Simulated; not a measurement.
# Fe2F4, PBE +U: a self-consistent calculation at fixed positions

Program: an electronic-structure code (development build), plane waves with its own PAW datasets. The cell is a known structure type with other elements put in, at an estimated volume. It was generated, and needn't be a real material.

## Input

Lengths are in Å, energies in eV and positions fractional. Keys for the starting density, mixing and convergence are left out.

```yaml
crystal:
  lattice:
    - [4.9287723, 0.0, 0.0]
    - [0.0, 4.9287723, 0.0]
    - [0.0, 0.0, 3.23993674]
  atoms:
    - { symbol: Fe, position: [0.0, 0.0, 0.0], spin: 4.0 }
    - { symbol: Fe, position: [0.5, 0.5, 0.5], spin: 4.0 }
    - { symbol: F, position: [0.304, 0.304, 0.0] }
    - { symbol: F, position: [0.696, 0.696, 0.0] }
    - { symbol: F, position: [0.804, 0.196, 0.5] }
    - { symbol: F, position: [0.196, 0.804, 0.5] }
kpoints:
  mp_grid: { grid: [4, 4, 6], shift: [0.5, 0.5, 0.5] }
magnetization:
  spin_polarized: true
scf:
  occupations: { method: gaussian, width: 0.0105 }
  lower_state_search: full
hamiltonian:
  pseudopotentials: { kind: paw }
  xc: pbe
  hubbard:
    projectors: all-electron-ortho-atomic
    sites: [{ species: Fe, l: d, u_eff: 1.83 }]
basis:
  ecutwfc: 420
```

## Result

- Free energy: -12194.1268 eV per cell, -2032.3545 eV per atom (its zero depends on the PAW datasets)
- Energy extrapolated to zero smearing: -12194.1268 eV per cell
- Valence electrons: 60
- k-points at the start of the run: 48 (the crystal's symmetry wasn't imposed)
- Spin: collinear
- Total spin moment of the cell: about 0.0 μB

Electrons near each atom are the smooth valence density's integral over a sphere (radii in Å: Fe 1.40, F 0.96). The spheres may overlap, only waves up to 11 Å⁻¹ are summed, and the values aren't ionic charges. The spin moments are the program's own, from other spheres that don't overlap.

| Atom | Electrons | Spin moment, μB |
|---|---|---|
| Fe 1 | 15.14 | -3.46 |
| Fe 2 | 15.14 | 3.46 |
| F 3 | 6.72 | 0.02 |
| F 4 | 6.72 | 0.02 |
| F 5 | 6.72 | -0.02 |
| F 6 | 6.72 | -0.02 |

Long-wave Fourier components of the smooth valence density, as its integral over the cell times exp(-iG·r), in electrons:

| h k l | d, Å | Re | Im |
|---|---|---|---|
| 1 1 0 | 3.485 | 26.8 | 0.00 |
| 1 -1 0 | 3.485 | 26.8 | 0.00 |
| 0 1 1 | 2.707 | 14.4 | 0.00 |
| 0 1 -1 | 2.707 | 14.4 | 0.00 |
| 1 0 1 | 2.707 | 14.4 | 0.00 |
| 1 0 -1 | 2.707 | 14.4 | 0.00 |
| 0 2 0 | 2.464 | 5.10 | 0.00 |
| 2 0 0 | 2.464 | 5.10 | 0.00 |
| 1 1 1 | 2.373 | -16.6 | 0.00 |
| 1 1 -1 | 2.373 | -16.6 | 0.00 |
| 1 -1 1 | 2.373 | 16.6 | 0.00 |
| 1 -1 -1 | 2.373 | 16.6 | 0.00 |
| 1 2 0 | 2.204 | 10.6 | 0.00 |
| 1 -2 0 | 2.204 | -10.6 | 0.00 |

This state isn't known to be the ground state.
